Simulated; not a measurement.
# H6O6HfNa2, PBE: a self-consistent calculation at fixed positions

Program: an electronic-structure code (development build), plane waves with its own PAW datasets. The cell is a crystal's, with a point defect. It was generated, and needn't be a real material.

## Input

Lengths are in Å, energies in eV and positions fractional. Keys for the starting density, mixing and convergence are left out.

```yaml
crystal:
  lattice:
    - [3.083133, 1.801496, 4.871584]
    - [-3.095471, 1.807336, 4.877266]
    - [-0.001111, -3.573969, 4.86167]
  atoms:
    - { symbol: H, position: [0.594467, 0.863577, 0.284016] }
    - { symbol: O, position: [0.282658, 0.58907, 0.886029] }
    - { symbol: O, position: [0.860309, 0.283122, 0.603229] }
    - { symbol: O, position: [0.394832, 0.139512, 0.700699] }
    - { symbol: O, position: [0.709987, 0.407731, 0.133302] }
    - { symbol: O, position: [0.145014, 0.706041, 0.408212] }
    - { symbol: Hf, position: [0.50187, 0.498045, 0.514907] }
    - { symbol: Na, position: [0.822742, 0.838439, 0.828018] }
    - { symbol: Na, position: [0.162206, 0.167659, 0.159089] }
    - { symbol: H, position: [0.655765, 0.933342, 0.378655] }
    - { symbol: H, position: [0.361098, 0.623587, 0.967036] }
    - { symbol: H, position: [0.922823, 0.375645, 0.668137] }
    - { symbol: H, position: [0.368931, 0.063577, 0.624255] }
    - { symbol: H, position: [0.627157, 0.369823, 0.059592] }
    - { symbol: O, position: [0.061567, 0.622459, 0.363826] }
kpoints:
  mp_grid: { grid: [4, 4, 4], shift: [0.0, 0.5, 0.5] }
magnetization:
  spin_polarized: false
scf:
  occupations: { method: fermi_dirac }
  lower_state_search: "off"
hamiltonian:
  pseudopotentials: { kind: paw }
  xc: pbe
basis:
  ecutwfc: 420
```

## Result

- Free energy: -22190.5042 eV per cell, -1479.3669 eV per atom (its zero depends on the PAW datasets)
- Energy extrapolated to zero smearing: -22190.4476 eV per cell
- Valence electrons: 86
- k-points at the start of the run: 32
- Spin: not polarised

Electrons near each atom are the smooth valence density's integral over a sphere (radii in Å: H 0.66, O 0.95, Hf 1.40, Na 1.40). The spheres may overlap, only waves up to 11 Å⁻¹ are summed, and the values aren't ionic charges.

| Atom | Electrons |
|---|---|
| H 1 | 0.64 |
| O 2 | 5.84 |
| O 3 | 5.76 |
| O 4 | 5.91 |
| O 5 | 5.83 |
| O 6 | 6.84 |
| Hf 7 | 24.02 |
| Na 8 | 8.25 |
| Na 9 | 8.26 |
| H 10 | 0.55 |
| H 11 | 1.08 |
| H 12 | 0.81 |
| H 13 | 1.29 |
| H 14 | 1.08 |
| O 15 | 6.78 |

Long-wave Fourier components of the smooth valence density, as its integral over the cell times exp(-iG·r), in electrons:

| h k l | d, Å | Re | Im |
|---|---|---|---|
| 0 1 0 | 5.040 | -25.7 | -1.15 |
| 0 0 1 | 5.040 | -20.3 | 3.10 |
| 1 0 0 | 5.028 | -11.4 | -3.91 |
| 1 1 1 | 4.870 | -28.1 | -4.95 |
| 1 1 0 | 4.341 | 19.0 | 5.14 |
| 0 1 1 | 4.316 | 18.3 | 2.98 |
| 1 0 1 | 4.314 | 9.24 | -7.12 |
| 0 1 -1 | 3.104 | 18.8 | -4.57 |
| 1 0 -1 | 3.099 | 18.5 | 7.86 |
| 1 -1 0 | 3.089 | 14.6 | -4.28 |
| 1 2 1 | 3.024 | 7.88 | -1.23 |
| 2 1 1 | 3.018 | 11.6 | -1.36 |
| 1 1 2 | 3.015 | 0.38 | -3.75 |
| 1 1 -1 | 2.647 | -7.55 | -1.53 |

This state isn't known to be the ground state.
